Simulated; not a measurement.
# Na8Co2O6, PBE: a self-consistent calculation at fixed positions

Program: an electronic-structure code (development build), plane waves with its own PAW datasets. The cell is strained, with displaced atoms. It was generated, and needn't be a real material.

## Input

Lengths are in Å, energies in eV and positions fractional. Keys for the starting density, mixing and convergence are left out.

```yaml
crystal:
  lattice:
    - [8.238515, 0.075058, -0.09107]
    - [-2.226069, 5.727469, -0.007779]
    - [-0.08122, -2.860122, 5.048301]
  atoms:
    - { symbol: Na, position: [0.296257, 0.817039, 0.732535] }
    - { symbol: Na, position: [0.111133, 0.6748, 0.24485] }
    - { symbol: Na, position: [0.177463, 0.233037, 0.608627] }
    - { symbol: Co, position: [0.005234, 0.981889, 0.027325], spin: 3.0 }
    - { symbol: O, position: [0.853587, 0.711897, 0.012939] }
    - { symbol: O, position: [0.510486, 0.892468, 0.527519] }
    - { symbol: O, position: [0.099287, 0.305495, 0.320269] }
    - { symbol: Na, position: [0.78499, 0.863164, 0.43725] }
    - { symbol: Na, position: [0.604773, 0.652991, 0.756516] }
    - { symbol: Na, position: [0.379694, 0.439401, 0.232474] }
    - { symbol: Na, position: [0.662465, 0.285832, 0.943452] }
    - { symbol: O, position: [0.354118, 0.65462, 0.978351] }
    - { symbol: O, position: [0.030979, 0.908629, 0.680278] }
    - { symbol: O, position: [0.597888, 0.337816, 0.386312] }
    - { symbol: Na, position: [0.868411, 0.458724, 0.560114] }
    - { symbol: Co, position: [0.52192, 0.040353, 0.359082], spin: -3.0 }
kpoints:
  mp_grid: { grid: [3, 4, 4], shift: [0.5, 0.5, 0.5] }
magnetization:
  spin_polarized: true
scf:
  occupations: { method: fermi_dirac, width: 0.0875 }
hamiltonian:
  pseudopotentials: { kind: paw }
  xc: pbe
basis:
  ecutwfc: 420
```

## Result

- Free energy: -25549.8881 eV per cell, -1596.8680 eV per atom (its zero depends on the PAW datasets)
- Energy extrapolated to zero smearing: -25549.8607 eV per cell
- Valence electrons: 142
- k-points at the start of the run: 24
- Spin: collinear
- Total spin moment of the cell: about 0.1 μB

Electrons near each atom are the smooth valence density's integral over a sphere (radii in Å: Na 1.40, Co 1.39, O 0.95). The spheres may overlap, only waves up to 11 Å⁻¹ are summed, and the values aren't ionic charges. The spin moments are the program's own, from other spheres that don't overlap.

| Atom | Electrons | Spin moment, μB |
|---|---|---|
| Na 1 | 8.50 | 0.00 |
| Na 2 | 8.31 | 0.00 |
| Na 3 | 8.63 | 0.00 |
| Co 4 | 17.89 | 2.06 |
| O 5 | 5.75 | 0.21 |
| O 6 | 5.83 | -0.21 |
| O 7 | 5.65 | 0.20 |
| Na 8 | 8.40 | 0.00 |
| Na 9 | 8.51 | 0.00 |
| Na 10 | 8.45 | 0.00 |
| Na 11 | 8.31 | 0.00 |
| O 12 | 5.52 | -0.17 |
| O 13 | 5.63 | 0.13 |
| O 14 | 5.79 | -0.19 |
| Na 15 | 8.51 | 0.00 |
| Co 16 | 18.37 | -1.85 |

Long-wave Fourier components of the smooth valence density, as its integral over the cell times exp(-iG·r), in electrons:

| h k l | d, Å | Re | Im |
|---|---|---|---|
| 1 0 0 | 7.505 | -1.85 | 0.64 |
| 1 -1 0 | 5.272 | 4.73 | -5.35 |
| 0 0 1 | 5.031 | -10.7 | -9.03 |
| 0 1 -1 | 4.996 | 9.29 | 10.8 |
| 0 1 0 | 4.985 | 13.6 | 10.8 |
| 1 0 -1 | 4.702 | 17.2 | -7.50 |
| 1 -1 1 | 4.572 | 20.8 | 1.26 |
| 2 -1 0 | 3.857 | 44.9 | -6.91 |
| 1 1 -1 | 3.841 | 6.84 | -4.23 |
| 1 0 1 | 3.799 | 12.0 | 1.04 |
| 2 0 0 | 3.753 | 19.9 | -11.9 |
| 1 1 0 | 3.535 | 5.27 | 5.64 |
| 2 0 -1 | 3.401 | 2.55 | 23.7 |
| 2 -1 1 | 3.313 | 14.0 | -5.81 |

This state isn't known to be the ground state.
